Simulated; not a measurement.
# Ba2Au4S4, PBE: a self-consistent calculation at fixed positions

Program: an electronic-structure code (development build), plane waves with its own PAW datasets. The cell is strained, with displaced atoms. It was generated, and needn't be a real material.

## Input

Lengths are in Å, energies in eV and positions fractional. Keys for the starting density, mixing and convergence are left out.

```yaml
crystal:
  lattice:
    - [0.156895, 6.373682, 0.004015]
    - [6.431862, 0.156895, 0.002221]
    - [3.292156, 3.261271, -6.433095]
  atoms:
    - { symbol: Ba, position: [0.369879, 0.634089, 0.747864] }
    - { symbol: Ba, position: [0.623633, 0.37805, 0.253066] }
    - { symbol: Au, position: [0.993562, 0.507382, 0.503613] }
    - { symbol: Au, position: [0.504757, 0.005779, 0.993377] }
    - { symbol: Au, position: [0.004779, 0.988176, 0.502683] }
    - { symbol: Au, position: [0.005604, 0.994869, 0.006459] }
    - { symbol: S, position: [0.119067, 0.389891, 0.243287] }
    - { symbol: S, position: [0.380878, 0.134197, 0.737646] }
    - { symbol: S, position: [0.862664, 0.609636, 0.763552] }
    - { symbol: S, position: [0.623342, 0.883952, 0.259608] }
kpoints:
  mp_grid: { grid: [3, 3, 3], shift: [0.0, 0.0, 0.5] }
magnetization:
  spin_polarized: false
scf:
  occupations: { method: fermi_dirac }
  lower_state_search: "off"
hamiltonian:
  pseudopotentials: { kind: paw }
  xc: pbe
basis:
  ecutwfc: 420
```

## Result

- Free energy: -68114.0995 eV per cell, -6811.4100 eV per atom (its zero depends on the PAW datasets)
- Energy extrapolated to zero smearing: -68114.0994 eV per cell
- Valence electrons: 120
- k-points at the start of the run: 14
- Spin: not polarised

Electrons near each atom are the smooth valence density's integral over a sphere (radii in Å: Ba 1.40, Au 1.40, S 1.32). The spheres may overlap, only waves up to 11 Å⁻¹ are summed, and the values aren't ionic charges.

| Atom | Electrons |
|---|---|
| Ba 1 | 7.35 |
| Ba 2 | 7.35 |
| Au 3 | 17.98 |
| Au 4 | 17.91 |
| Au 5 | 17.86 |
| Au 6 | 17.93 |
| S 7 | 5.46 |
| S 8 | 5.53 |
| S 9 | 5.57 |
| S 10 | 5.50 |

Long-wave Fourier components of the smooth valence density, as its integral over the cell times exp(-iG·r), in electrons:

| h k l | d, Å | Re | Im |
|---|---|---|---|
| 0 0 1 | 6.436 | -0.32 | 0.67 |
| 0 1 0 | 5.751 | 22.6 | 1.89 |
| 0 1 1 | 5.748 | 22.7 | -1.89 |
| 1 0 0 | 5.710 | 22.8 | 0.36 |
| 1 0 1 | 5.705 | -22.2 | -1.05 |
| 1 1 1 | 4.638 | 0.70 | -1.14 |
| 1 -1 0 | 4.416 | -1.23 | -4.03 |
| 1 1 0 | 3.765 | -4.58 | 1.48 |
| 1 1 2 | 3.760 | 4.60 | -0.58 |
| 1 -1 -1 | 3.642 | -4.51 | 2.56 |
| 1 -1 1 | 3.641 | 4.44 | 0.50 |
| 0 1 -1 | 3.570 | 32.0 | -1.42 |
| 0 1 2 | 3.567 | 32.3 | 1.49 |
| 1 0 -1 | 3.560 | -32.0 | 0.70 |

This state isn't known to be the ground state.
